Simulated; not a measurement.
# NiF6Pt, PBE +U with spin-orbit coupling: a self-consistent calculation at fixed positions

Program: an electronic-structure code (development build), plane waves with its own PAW datasets. The cell is strained, with displaced atoms. It was generated, and needn't be a real material.

## Input

Lengths are in Å, energies in eV and positions fractional. Keys for the starting density, mixing and convergence are left out.

```yaml
crystal:
  lattice:
    - [5.052789, -0.000851, 0.000231]
    - [-2.527131, 4.377734, -0.000307]
    - [-2.526426, 1.459324, 4.673274]
  atoms:
    - { symbol: Ni, position: [0.487759, 0.510792, 0.499322], spin: 2, spin_axis: [-0.45858, 0.26489, 0.84826] }
    - { symbol: F, position: [0.253968, 0.122772, 0.736859] }
    - { symbol: F, position: [0.89134, 0.355263, 0.754246] }
    - { symbol: F, position: [0.6407, 0.78797, 0.757844] }
    - { symbol: F, position: [0.759645, 0.872628, 0.265302] }
    - { symbol: F, position: [0.089369, 0.614603, 0.240674] }
    - { symbol: F, position: [0.387006, 0.243996, 0.232279] }
    - { symbol: Pt, position: [0.989794, 0.968994, 0.032386] }
kpoints:
  mp_grid: { grid: [4, 4, 4], shift: [0.0, 0.0, 0.0] }
magnetization:
  noncollinear: true
  spin_orbit: true
scf:
  occupations: { method: fermi_dirac }
hamiltonian:
  pseudopotentials: { kind: paw_fr }
  xc: pbe
  hubbard:
    projectors: all-electron-ortho-atomic
    sites: [{ species: Ni, l: d, u_eff: 1.22 }]
total_charge: 1
basis:
  ecutwfc: 420
```

## Result

- Free energy: -23246.5537 eV per cell, -2905.8192 eV per atom (its zero depends on the PAW datasets)
- Energy extrapolated to zero smearing: -23246.4922 eV per cell
- Valence electrons: 77
- k-points at the start of the run: 64
- Spin: spinor wavefunctions
- Total spin moment of the cell: about (0.5, 0.1, 1.9) μB

Electrons near each atom are the smooth valence density's integral over a sphere (radii in Å: Ni 1.38, F 0.96, Pt 1.40). The spheres may overlap, only waves up to 11 Å⁻¹ are summed, and the values aren't ionic charges. The spin moments are the program's own, under a smooth weight round each atom that overlaps its neighbours', so an atom can show some of a neighbour's spin and they needn't add up to the total.

| Atom | Electrons | Spin moment (x, y, z), μB |
|---|---|---|
| Ni 1 | 17.21 | 0.48, 0.11, 1.64 |
| F 2 | 6.60 | 0.04, 0.01, 0.14 |
| F 3 | 6.63 | 0.00, 0.02, 0.06 |
| F 4 | 6.71 | 0.00, -0.02, 0.07 |
| F 5 | 6.71 | 0.04, 0.01, 0.10 |
| F 6 | 6.75 | -0.01, 0.03, 0.08 |
| F 7 | 6.64 | -0.01, -0.02, 0.06 |
| Pt 8 | 17.57 | -0.05, 0.00, 0.02 |

Eigenvalues of the Hubbard occupation matrices (spin and orbital together):

- Ni 1 3d: 0.14 0.18 0.93 0.96 0.97 0.98 0.99 0.99 1.00 1.00

Long-wave Fourier components of the smooth valence density, as its integral over the cell times exp(-iG·r), in electrons:

| h k l | d, Å | Re | Im |
|---|---|---|---|
| 0 0 1 | 4.673 | -1.44 | -2.69 |
| 0 1 0 | 4.178 | -0.10 | 2.60 |
| 1 -1 -1 | 4.178 | 1.08 | -0.93 |
| 1 0 0 | 4.177 | -0.23 | 0.99 |
| 1 -1 0 | 3.713 | 30.5 | 0.47 |
| 0 1 1 | 3.713 | 30.8 | 0.76 |
| 1 0 -1 | 3.712 | 29.3 | 4.09 |
| 0 1 -1 | 2.736 | 16.1 | 0.73 |
| 1 -1 -2 | 2.736 | 21.1 | 4.22 |
| 1 0 1 | 2.736 | 18.9 | -0.80 |
| 1 -2 -1 | 2.527 | 8.06 | 2.33 |
| 1 1 0 | 2.527 | 5.08 | 3.86 |
| 2 -1 -1 | 2.526 | 7.99 | 4.61 |
| 1 -1 1 | 2.361 | -7.15 | -5.06 |

This state isn't known to be the ground state.
